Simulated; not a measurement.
# CsFe2Sb2, r2SCAN: a self-consistent calculation at fixed positions

Program: an electronic-structure code (development build), plane waves with its own PAW datasets. The cell is strained, with displaced atoms. It was generated, and needn't be a real material.

## Input

Lengths are in Å, energies in eV and positions fractional. Keys for the starting density, mixing and convergence are left out.

```yaml
crystal:
  lattice:
    - [0.072613, 4.170821, -0.101882]
    - [4.161236, 0.072613, -0.125474]
    - [2.345444, 2.307269, -7.458457]
  symmetry: { detect: false, time_reversal: true }
  atoms:
    - { symbol: Cs, position: [0.008339, 0.962912, 0.016534] }
    - { symbol: Fe, position: [0.814169, 0.244921, 0.472691], spin: 4.0 }
    - { symbol: Fe, position: [0.231385, 0.759355, 0.503306], spin: 4.0 }
    - { symbol: Sb, position: [0.424721, 0.369787, 0.242973] }
    - { symbol: Sb, position: [0.570218, 0.68369, 0.724639] }
kpoints:
  mp_grid: { grid: [5, 5, 3], shift: [0.0, 0.5, 0.0] }
magnetization:
  spin_polarized: true
  magnetic_field: 51.42
scf:
  occupations: { method: fermi_dirac, width: 0.0674 }
  lower_state_search: standard
hamiltonian:
  pseudopotentials: { kind: paw }
  xc: r2scan
basis:
  ecutwfc: 500
```

## Result

- Free energy: -27654.8106 eV per cell, -5530.9621 eV per atom (its zero depends on the PAW datasets)
- Energy extrapolated to zero smearing: -27654.7942 eV per cell
- Valence electrons: 71
- k-points at the start of the run: 38
- Spin: collinear
- Total spin moment of the cell: about 0.0 μB

Electrons near each atom are the smooth valence density's integral over a sphere (radii in Å: Cs 1.40, Fe 1.40, Sb 1.40). The spheres may overlap, only waves up to 11 Å⁻¹ are summed, and the values aren't ionic charges. The spin moments are the program's own, from other spheres that don't overlap.

| Atom | Electrons | Spin moment, μB |
|---|---|---|
| Cs 1 | 6.78 | 0.00 |
| Fe 2 | 15.32 | -3.07 |
| Fe 3 | 15.28 | 3.12 |
| Sb 4 | 13.28 | 0.00 |
| Sb 5 | 13.27 | -0.01 |

Long-wave Fourier components of the smooth valence density, as its integral over the cell times exp(-iG·r), in electrons:

| h k l | d, Å | Re | Im |
|---|---|---|---|
| 0 0 1 | 7.328 | -24.0 | -3.16 |
| 0 1 1 | 4.061 | -16.6 | 1.55 |
| 1 0 1 | 4.058 | -8.07 | -1.46 |
| 1 0 0 | 3.957 | -8.24 | -1.50 |
| 0 1 0 | 3.935 | -6.11 | 3.01 |
| 0 0 2 | 3.664 | 8.25 | -1.30 |
| 0 1 2 | 3.263 | 21.3 | 1.30 |
| 1 0 2 | 3.248 | 22.4 | 3.03 |
| 1 0 -1 | 3.097 | 4.19 | 1.14 |
| 0 1 -1 | 3.075 | 19.1 | -3.26 |
| 1 1 1 | 2.990 | -2.03 | 1.17 |
| 1 -1 0 | 2.894 | -3.63 | 4.74 |
| 1 1 2 | 2.847 | 20.6 | -0.43 |
| 1 -1 -1 | 2.700 | 28.9 | -3.83 |

This state isn't known to be the ground state.
